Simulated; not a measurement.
# F8Fe4, PBEsol: a self-consistent calculation at fixed positions

Program: an electronic-structure code (development build), plane waves with its own PAW datasets. The cell is a known structure type with other elements put in, at an estimated volume. It was generated, and needn't be a real material.

## Input

Lengths are in Å, energies in eV and positions fractional. Keys for the starting density, mixing and convergence are left out.

```yaml
crystal:
  lattice:
    - [4.762451, 0.0, 3.207689]
    - [0.0, 4.762451, 0.0]
    - [4.762451, 0.0, -3.207689]
  atoms:
    - { symbol: F, position: [0.1525, 0.305, 0.1525] }
    - { symbol: F, position: [0.6525, 0.305, 0.6525] }
    - { symbol: F, position: [0.3475, 0.805, 0.8475] }
    - { symbol: F, position: [0.8475, 0.805, 0.3475] }
    - { symbol: F, position: [0.3475, 0.695, 0.3475] }
    - { symbol: F, position: [0.8475, 0.695, 0.8475] }
    - { symbol: F, position: [0.1525, 0.195, 0.6525] }
    - { symbol: F, position: [0.6525, 0.195, 0.1525] }
    - { symbol: Fe, position: [0.0, 0.0, 0.0], spin: 4.0 }
    - { symbol: Fe, position: [0.5, 0.0, 0.5], spin: 4.0 }
    - { symbol: Fe, position: [0.0, 0.5, 0.5], spin: 4.0 }
    - { symbol: Fe, position: [0.5, 0.5, 0.0], spin: 4.0 }
kpoints:
  mp_grid: { grid: [4, 4, 4], shift: [0.0, 0.5, 0.0] }
magnetization:
  spin_polarized: true
scf:
  occupations: { method: cold, width: 0.0595 }
hamiltonian:
  pseudopotentials: { kind: paw }
  xc: pbesol
basis:
  ecutwfc: 420
```

## Result

- Free energy: -24198.1082 eV per cell, -2016.5090 eV per atom (its zero depends on the PAW datasets)
- Energy extrapolated to zero smearing: -24198.1068 eV per cell
- Valence electrons: 120
- k-points at the start of the run: 14
- Spin: collinear
- Total spin moment of the cell: about 16.0 μB

Electrons near each atom are the smooth valence density's integral over a sphere (radii in Å: F 0.96, Fe 1.40). The spheres may overlap, only waves up to 11 Å⁻¹ are summed, and the values aren't ionic charges. The spin moments are the program's own, from other spheres that don't overlap.

| Atom | Electrons | Spin moment, μB |
|---|---|---|
| F 1 | 6.72 | 0.12 |
| F 2 | 6.72 | 0.12 |
| F 3 | 6.72 | 0.12 |
| F 4 | 6.72 | 0.12 |
| F 5 | 6.72 | 0.12 |
| F 6 | 6.72 | 0.12 |
| F 7 | 6.72 | 0.12 |
| F 8 | 6.72 | 0.12 |
| Fe 9 | 15.44 | 3.42 |
| Fe 10 | 15.44 | 3.42 |
| Fe 11 | 15.44 | 3.42 |
| Fe 12 | 15.44 | 3.42 |

Long-wave Fourier components of the smooth valence density, as its integral over the cell times exp(-iG·r), in electrons:

| h k l | d, Å | Re | Im |
|---|---|---|---|
| 1 1 1 | 3.368 | 53.0 | 0.00 |
| 1 -1 1 | 3.368 | 53.0 | 0.00 |
| 0 0 2 | 2.660 | 28.4 | 0.00 |
| 1 1 -1 | 2.660 | 28.4 | 0.00 |
| 1 -1 -1 | 2.660 | 28.4 | 0.00 |
| 2 0 0 | 2.660 | 28.4 | 0.00 |
| 2 0 2 | 2.381 | 10.4 | 0.00 |
| 0 2 0 | 2.381 | 10.4 | 0.00 |
| 0 1 2 | 2.323 | -32.4 | 0.00 |
| 0 1 -2 | 2.323 | 32.4 | 0.00 |
| 2 1 0 | 2.323 | -32.4 | 0.00 |
| 2 -1 0 | 2.323 | 32.4 | 0.00 |
| 1 2 1 | 2.130 | 20.6 | 0.00 |
| 1 -2 1 | 2.130 | -20.6 | 0.00 |

A later search on this cell and these settings reached a state 7.7 meV per atom lower, so the state above isn't the ground state.
